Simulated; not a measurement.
# W2O4, PBE +U: a self-consistent calculation at fixed positions

Program: an electronic-structure code (development build), plane waves with its own PAW datasets. The cell is a known structure type with other elements put in, at an estimated volume. It was generated, and needn't be a real material.

## Input

Lengths are in Å, energies in eV and positions fractional. Keys for the starting density, mixing and convergence are left out.

```yaml
crystal:
  lattice:
    - [4.80091748, 0.0, 0.0]
    - [0.0, 4.80091748, 0.0]
    - [0.0, 0.0, 3.15589116]
  atoms:
    - { symbol: W, position: [0.0, 0.0, 0.0], spin: 2.0 }
    - { symbol: W, position: [0.5, 0.5, 0.5], spin: 2.0 }
    - { symbol: O, position: [0.304, 0.304, 0.0] }
    - { symbol: O, position: [0.696, 0.696, 0.0] }
    - { symbol: O, position: [0.804, 0.196, 0.5] }
    - { symbol: O, position: [0.196, 0.804, 0.5] }
kpoints:
  mp_grid: { grid: [4, 4, 6], shift: [0.5, 0.5, 0.0] }
magnetization:
  spin_polarized: true
scf:
  occupations: { method: fermi_dirac, width: 0.0254 }
hamiltonian:
  pseudopotentials: { kind: paw }
  xc: pbe
  hubbard:
    projectors: all-electron-ortho-atomic
    sites: [{ species: W, l: d, u_eff: 2.72 }]
basis:
  ecutwfc: 420
```

## Result

- Free energy: -23034.3664 eV per cell, -3839.0611 eV per atom (its zero depends on the PAW datasets)
- Energy extrapolated to zero smearing: -23034.3660 eV per cell
- Valence electrons: 52
- k-points at the start of the run: 12
- Spin: collinear
- Total spin moment of the cell: about 4.0 μB

Electrons near each atom are the smooth valence density's integral over a sphere (radii in Å: W 1.40, O 0.95). The spheres may overlap, only waves up to 11 Å⁻¹ are summed, and the values aren't ionic charges. The spin moments are the program's own, from other spheres that don't overlap.

| Atom | Electrons | Spin moment, μB |
|---|---|---|
| W 1 | 12.62 | 1.08 |
| W 2 | 12.62 | 1.08 |
| O 3 | 5.78 | -0.03 |
| O 4 | 5.78 | -0.03 |
| O 5 | 5.78 | -0.03 |
| O 6 | 5.78 | -0.03 |

Long-wave Fourier components of the smooth valence density, as its integral over the cell times exp(-iG·r), in electrons:

| h k l | d, Å | Re | Im |
|---|---|---|---|
| 1 1 0 | 3.395 | 18.4 | 0.00 |
| 1 -1 0 | 3.395 | 18.4 | 0.00 |
| 0 1 1 | 2.637 | 6.92 | 0.00 |
| 0 1 -1 | 2.637 | 6.92 | 0.00 |
| 1 0 1 | 2.637 | 6.92 | 0.00 |
| 1 0 -1 | 2.637 | 6.92 | 0.00 |
| 0 2 0 | 2.401 | -0.67 | 0.00 |
| 2 0 0 | 2.401 | -0.67 | 0.00 |
| 1 1 1 | 2.311 | -12.8 | 0.00 |
| 1 1 -1 | 2.311 | -12.8 | 0.00 |
| 1 -1 1 | 2.311 | 12.8 | 0.00 |
| 1 -1 -1 | 2.311 | 12.8 | 0.00 |
| 1 2 0 | 2.147 | 7.91 | 0.00 |
| 1 -2 0 | 2.147 | -7.91 | 0.00 |

This state isn't known to be the ground state.
